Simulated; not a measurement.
# Bi2IO4Lu, a composed functional: a self-consistent calculation at fixed positions

Program: an electronic-structure code (development build), plane waves with its own PAW datasets. The cell is strained, with displaced atoms. It was generated, and needn't be a real material.

## Input

Lengths are in Å, energies in eV and positions fractional. Keys for the starting density, mixing and convergence are left out.

```yaml
crystal:
  lattice:
    - [3.882117, 0.009975, 0.056328]
    - [0.009975, 3.790377, -0.008823]
    - [0.138866, -0.021751, 9.502403]
  atoms:
    - { symbol: Bi, position: [0.490657, 0.495006, 0.740962] }
    - { symbol: Bi, position: [0.507105, 0.494161, 0.255289] }
    - { symbol: I, position: [0.995439, 0.006225, 0.504636] }
    - { symbol: O, position: [0.49009, 0.988492, 0.859639] }
    - { symbol: O, position: [0.009957, 0.489678, 0.85833] }
    - { symbol: O, position: [0.501278, 0.00527, 0.145596] }
    - { symbol: O, position: [0.002858, 0.518543, 0.150475] }
    - { symbol: Lu, position: [0.991618, 0.003119, 0.998562] }
kpoints:
  mp_grid: { grid: [5, 5, 2], shift: [0.0, 0.5, 0.0] }
magnetization:
  spin_polarized: false
scf:
  occupations: { method: cold, width: 0.0229 }
  lower_state_search: "off"
hamiltonian:
  pseudopotentials: { kind: paw }
  xc: { exchange: r2scan, correlation: pbesol }
basis:
  ecutwfc: 500
```

## Result

- Free energy: -49431.0834 eV per cell, -6178.8854 eV per atom (its zero depends on the PAW datasets)
- Energy extrapolated to zero smearing: -49431.0834 eV per cell
- Valence electrons: 96
- k-points at the start of the run: 26
- Spin: not polarised

Electrons near each atom are the smooth valence density's integral over a sphere (radii in Å: Bi 1.40, I 1.40, O 0.95, Lu 1.40). The spheres may overlap, only waves up to 11 Å⁻¹ are summed, and the values aren't ionic charges.

| Atom | Electrons |
|---|---|
| Bi 1 | 12.75 |
| Bi 2 | 12.83 |
| I 3 | 15.18 |
| O 4 | 5.78 |
| O 5 | 5.78 |
| O 6 | 5.80 |
| O 7 | 5.79 |
| Lu 8 | 22.88 |

Long-wave Fourier components of the smooth valence density, as its integral over the cell times exp(-iG·r), in electrons:

| h k l | d, Å | Re | Im |
|---|---|---|---|
| 0 0 1 | 9.499 | 20.9 | 0.34 |
| 0 0 2 | 4.750 | 7.13 | -0.68 |
| 1 0 0 | 3.881 | 12.2 | 0.55 |
| 0 1 0 | 3.790 | 12.2 | -1.03 |
| 1 0 1 | 3.630 | 9.37 | 0.71 |
| 1 0 -1 | 3.557 | 6.67 | -0.22 |
| 0 1 -1 | 3.526 | 8.04 | -0.18 |
| 0 1 1 | 3.515 | 8.63 | 0.94 |
| 0 0 3 | 3.166 | -7.71 | 2.66 |
| 1 0 2 | 3.049 | 43.6 | 1.56 |
| 0 1 -2 | 2.970 | 42.6 | -0.30 |
| 1 0 -2 | 2.963 | 41.7 | 1.28 |
| 0 1 2 | 2.956 | 43.0 | -0.37 |
| 1 1 0 | 2.719 | 22.5 | 1.18 |

This state isn't known to be the ground state.
